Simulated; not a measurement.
# Sr2Mo2O8, r2SCAN: a self-consistent calculation at fixed positions

Program: an electronic-structure code (development build), plane waves with its own PAW datasets. The cell is disordered. It was generated, and needn't be a real material.

## Input

Lengths are in Å, energies in eV and positions fractional. Keys for the starting density, mixing and convergence are left out.

```yaml
crystal:
  lattice:
    - [6.324579, -1.080498, -0.155521]
    - [0.150178, 5.371279, -0.562078]
    - [-0.696639, -0.19548, 5.485107]
  atoms:
    - { symbol: Sr, position: [0.137234, 0.793256, 0.500561] }
    - { symbol: Sr, position: [0.518926, 0.436962, 0.741416] }
    - { symbol: Mo, position: [0.084884, 0.412802, 0.977203] }
    - { symbol: Mo, position: [0.58297, 0.981964, 0.322826] }
    - { symbol: O, position: [0.705634, 0.929708, 0.74715] }
    - { symbol: O, position: [0.860116, 0.343777, 0.381034] }
    - { symbol: O, position: [0.107498, 0.286874, 0.546384] }
    - { symbol: O, position: [0.721593, 0.612167, 0.399284] }
    - { symbol: O, position: [0.805144, 0.779034, 0.062663] }
    - { symbol: O, position: [0.753401, 0.215305, 0.054915] }
    - { symbol: O, position: [0.324145, 0.79439, 0.964581] }
    - { symbol: O, position: [0.011083, 0.955902, 0.928476] }
kpoints:
  mp_grid: { grid: [3, 4, 4], shift: [0.5, 0.5, 0.5] }
magnetization:
  spin_polarized: false
scf:
  occupations: { method: methfessel_paxton, width: 0.011 }
  lower_state_search: "off"
hamiltonian:
  pseudopotentials: { kind: paw }
  xc: r2scan
basis:
  ecutwfc: 500
```

## Result

- Free energy: -21572.3800 eV per cell, -1797.6983 eV per atom (its zero depends on the PAW datasets)
- Energy extrapolated to zero smearing: -21572.3799 eV per cell
- Valence electrons: 96
- k-points at the start of the run: 24
- Spin: not polarised

Electrons near each atom are the smooth valence density's integral over a sphere (radii in Å: Sr 1.40, Mo 1.40, O 0.95). The spheres may overlap, only waves up to 11 Å⁻¹ are summed, and the values aren't ionic charges.

| Atom | Electrons |
|---|---|
| Sr 1 | 8.01 |
| Sr 2 | 8.02 |
| Mo 3 | 12.02 |
| Mo 4 | 12.04 |
| O 5 | 5.35 |
| O 6 | 5.38 |
| O 7 | 5.48 |
| O 8 | 5.45 |
| O 9 | 5.35 |
| O 10 | 5.43 |
| O 11 | 5.48 |
| O 12 | 5.35 |

Long-wave Fourier components of the smooth valence density, as its integral over the cell times exp(-iG·r), in electrons:

| h k l | d, Å | Re | Im |
|---|---|---|---|
| 1 0 0 | 6.270 | 7.70 | 12.0 |
| 0 0 1 | 5.402 | 5.11 | -1.14 |
| 0 1 0 | 5.279 | 2.24 | 2.69 |
| 1 0 -1 | 4.473 | -3.91 | -3.74 |
| 1 -1 0 | 4.402 | -8.91 | 13.1 |
| 0 1 -1 | 4.130 | -1.10 | 5.20 |
| 1 0 1 | 3.795 | 16.7 | -0.26 |
| 1 1 0 | 3.752 | -6.04 | 0.14 |
| 0 1 1 | 3.498 | 1.38 | -3.87 |
| 1 1 -1 | 3.450 | 7.83 | -4.01 |
| 1 -1 1 | 3.449 | -1.28 | 20.6 |
| 1 -1 -1 | 3.377 | 0.29 | -5.56 |
| 2 0 0 | 3.135 | -2.50 | -17.9 |
| 2 0 -1 | 2.929 | -2.90 | 3.60 |

This state isn't known to be the ground state.
